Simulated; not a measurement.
# V2Fe2, PBE: a self-consistent calculation at fixed positions

Program: an electronic-structure code (development build), plane waves with its own PAW datasets. The cell is strained, with displaced atoms. It was generated, and needn't be a real material.

## Input

Lengths are in Å, energies in eV and positions fractional. Keys for the starting density, mixing and convergence are left out.

```yaml
crystal:
  lattice:
    - [2.993551, 0.065708, -2.934548]
    - [0.035794, 2.885139, -0.029914]
    - [2.970787, 0.00588, 2.911783]
  atoms:
    - { symbol: V, position: [0.003903, 0.500079, 0.489685] }
    - { symbol: V, position: [0.519051, 0.518981, 0.990944] }
    - { symbol: Fe, position: [0.022686, 0.983274, 0.013698] }
    - { symbol: Fe, position: [0.524972, 0.988497, 0.503463] }
kpoints:
  mp_grid: { grid: [4, 6, 4], shift: [0.0, 0.5, 0.0] }
magnetization:
  spin_polarized: false
scf:
  occupations: { method: fermi_dirac }
  lower_state_search: "off"
hamiltonian:
  pseudopotentials: { kind: paw }
  xc: pbe
basis:
  ecutwfc: 420
```

## Result

- Free energy: -14786.1075 eV per cell, -3696.5269 eV per atom (its zero depends on the PAW datasets)
- Energy extrapolated to zero smearing: -14785.9713 eV per cell
- Valence electrons: 58
- k-points at the start of the run: 48
- Spin: not polarised

Electrons near each atom are the smooth valence density's integral over a sphere (radii in Å: V 1.40, Fe 1.40). The spheres may overlap, only waves up to 11 Å⁻¹ are summed, and the values aren't ionic charges.

| Atom | Electrons |
|---|---|
| V 1 | 12.47 |
| V 2 | 12.46 |
| Fe 3 | 16.03 |
| Fe 4 | 16.03 |

Long-wave Fourier components of the smooth valence density, as the integral over the cell of the density times exp(-iG·r), in electrons:

| h k l | d, Å | Re | Im |
|---|---|---|---|
| 1 0 0 | 4.190 | 0.10 | 1.16 |
| 0 0 1 | 4.159 | -0.04 | -0.94 |
| 1 0 1 | 2.981 | 5.81 | -4.48 |
| 1 0 -1 | 2.923 | 6.29 | 0.01 |
| 0 1 0 | 2.884 | 6.20 | 2.99 |
| 1 1 0 | 2.412 | -0.17 | -1.00 |
| 0 1 1 | 2.373 | 0.01 | 0.56 |
| 0 1 -1 | 2.367 | -0.04 | 1.69 |
| 1 -1 0 | 2.341 | -0.04 | -0.01 |
| 1 1 1 | 2.099 | 29.2 | -2.85 |
| 2 0 0 | 2.095 | 28.4 | -6.85 |
| 0 0 2 | 2.079 | 28.9 | -0.43 |
| 1 1 -1 | 2.074 | 28.7 | -2.36 |
| 1 -1 1 | 2.048 | 27.9 | -4.36 |

This state isn't known to be the ground state. Spin polarisation was switched off, and a magnetic state may lie much lower.
